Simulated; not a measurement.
# Yb2Ni2Al4, PBE: a self-consistent calculation at fixed positions

Program: an electronic-structure code (development build), plane waves with its own PAW datasets. The cell is strained, with displaced atoms. It was generated, and needn't be a real material.

## Input

Lengths are in Å, energies in eV and positions fractional. Keys for the starting density, mixing and convergence are left out.

```yaml
crystal:
  lattice:
    - [3.935848, -0.031929, 0.009941]
    - [2.006999, -4.902733, 0.030876]
    - [-0.01679, 0.035753, -6.669426]
  atoms:
    - { symbol: Yb, position: [0.444648, 0.117694, 0.745946], spin: 1.0 }
    - { symbol: Yb, position: [0.542875, 0.873217, 0.256378], spin: 1.0 }
    - { symbol: Ni, position: [0.725075, 0.571859, 0.744319], spin: 2.0 }
    - { symbol: Ni, position: [0.336919, 0.427791, 0.243641], spin: 2.0 }
    - { symbol: Al, position: [0.126958, 0.690281, 0.951668] }
    - { symbol: Al, position: [0.849788, 0.272489, 0.471906] }
    - { symbol: Al, position: [0.877818, 0.271813, 0.038244] }
    - { symbol: Al, position: [0.15265, 0.668902, 0.560504] }
kpoints:
  mp_grid: { grid: [5, 4, 3], shift: [0.5, 0.0, 0.5] }
magnetization:
  spin_polarized: true
scf:
  occupations: { method: gaussian, width: 0.0171 }
hamiltonian:
  pseudopotentials: { kind: paw }
  xc: pbe
basis:
  ecutwfc: 420
```

## Result

- Free energy: -41422.6935 eV per cell, -5177.8367 eV per atom (its zero depends on the PAW datasets)
- Energy extrapolated to zero smearing: -41422.6925 eV per cell
- Valence electrons: 96
- k-points at the start of the run: 31
- Spin: collinear
- Total spin moment of the cell: about 0.0 μB

Electrons near each atom are the smooth valence density's integral over a sphere (radii in Å: Yb 1.40, Ni 1.38, Al 1.40). The spheres may overlap, only waves up to 11 Å⁻¹ are summed, and the values aren't ionic charges. The spin moments are the program's own, from other spheres that don't overlap.

| Atom | Electrons | Spin moment, μB |
|---|---|---|
| Yb 1 | 22.29 | 0.01 |
| Yb 2 | 22.19 | 0.01 |
| Ni 3 | 18.14 | 0.00 |
| Ni 4 | 17.96 | 0.00 |
| Al 5 | 2.41 | 0.00 |
| Al 6 | 2.38 | 0.00 |
| Al 7 | 2.32 | 0.00 |
| Al 8 | 2.47 | 0.00 |

Long-wave Fourier components of the smooth valence density, as its integral over the cell times exp(-iG·r), in electrons:

| h k l | d, Å | Re | Im |
|---|---|---|---|
| 0 0 1 | 6.669 | -1.34 | 0.61 |
| 0 1 0 | 4.886 | -1.65 | 0.51 |
| 0 1 -1 | 3.962 | -12.5 | -1.06 |
| 0 1 1 | 3.922 | 10.9 | -0.16 |
| 1 1 0 | 3.671 | -33.4 | -1.30 |
| 1 0 0 | 3.630 | -42.0 | 0.59 |
| 0 0 2 | 3.334 | -60.8 | -1.88 |
| 1 1 -1 | 3.228 | -10.7 | 7.66 |
| 1 1 1 | 3.204 | 12.9 | -5.28 |
| 1 0 -1 | 3.189 | 16.0 | -6.71 |
| 1 0 1 | 3.188 | -14.0 | 4.60 |
| 0 1 -2 | 2.768 | 2.25 | -2.88 |
| 0 1 2 | 2.741 | -0.71 | 1.41 |
| 1 2 0 | 2.529 | 2.33 | -3.68 |

This state isn't known to be the ground state.
